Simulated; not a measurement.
# SiLiI, PBE: a self-consistent calculation at fixed positions

Program: an electronic-structure code (development build), plane waves with its own PAW datasets. The cell is a known structure type with other elements put in, then strained and with its atoms displaced. It was generated, and needn't be a real material.

## Input

Lengths are in Å, energies in eV and positions fractional. Keys for the starting density, mixing and convergence are left out.

```yaml
crystal:
  lattice:
    - [0.019342, 3.54895, 3.581907]
    - [3.50143, 0.000916, 3.600333]
    - [3.500796, 3.566743, 0.00155]
  atoms:
    - { symbol: Si, position: [0.486685, 0.476964, 0.51075] }
    - { symbol: Li, position: [0.003618, 0.99648, 0.057977] }
    - { symbol: I, position: [0.244494, 0.27028, 0.262147] }
kpoints:
  mp_grid: { grid: [5, 5, 5], shift: [0.5, 0.5, 0.5] }
magnetization:
  spin_polarized: false
scf:
  occupations: { method: fermi_dirac }
  lower_state_search: "off"
hamiltonian:
  pseudopotentials: { kind: paw }
  xc: pbe
basis:
  ecutwfc: 420
```

## Result

- Free energy: -8351.9167 eV per cell, -2783.9722 eV per atom (its zero depends on the PAW datasets)
- Energy extrapolated to zero smearing: -8351.8799 eV per cell
- Valence electrons: 24
- k-points at the start of the run: 63
- Spin: not polarised

Electrons near each atom are the smooth valence density's integral over a sphere (radii in Å: Si 1.40, Li 1.40, I 1.40). The spheres may overlap, only waves up to 11 Å⁻¹ are summed, and the values aren't ionic charges.

| Atom | Electrons |
|---|---|
| Si 1 | 2.81 |
| Li 2 | 2.37 |
| I 3 | 15.03 |

Long-wave Fourier components of the smooth valence density, as its integral over the cell times exp(-iG·r), in electrons:

| h k l | d, Å | Re | Im |
|---|---|---|---|
| 1 1 1 | 4.103 | 2.04 | 11.2 |
| 0 1 0 | 4.101 | -1.45 | -12.6 |
| 0 0 1 | 4.100 | -1.00 | -13.1 |
| 1 0 0 | 4.073 | 0.55 | -12.7 |
| 1 1 0 | 3.590 | -8.04 | 1.45 |
| 1 0 1 | 3.557 | -8.16 | -0.23 |
| 0 1 1 | 3.491 | -7.87 | 1.78 |
| 0 1 -1 | 2.533 | 10.5 | 0.29 |
| 2 1 1 | 2.521 | 10.5 | -1.66 |
| 1 2 1 | 2.510 | 10.1 | -2.92 |
| 1 1 2 | 2.498 | 9.94 | -3.13 |
| 1 0 -1 | 2.496 | 10.4 | 1.56 |
| 1 -1 0 | 2.485 | 10.3 | 1.26 |
| 1 2 0 | 2.163 | 2.96 | 6.95 |

This state isn't known to be the ground state.
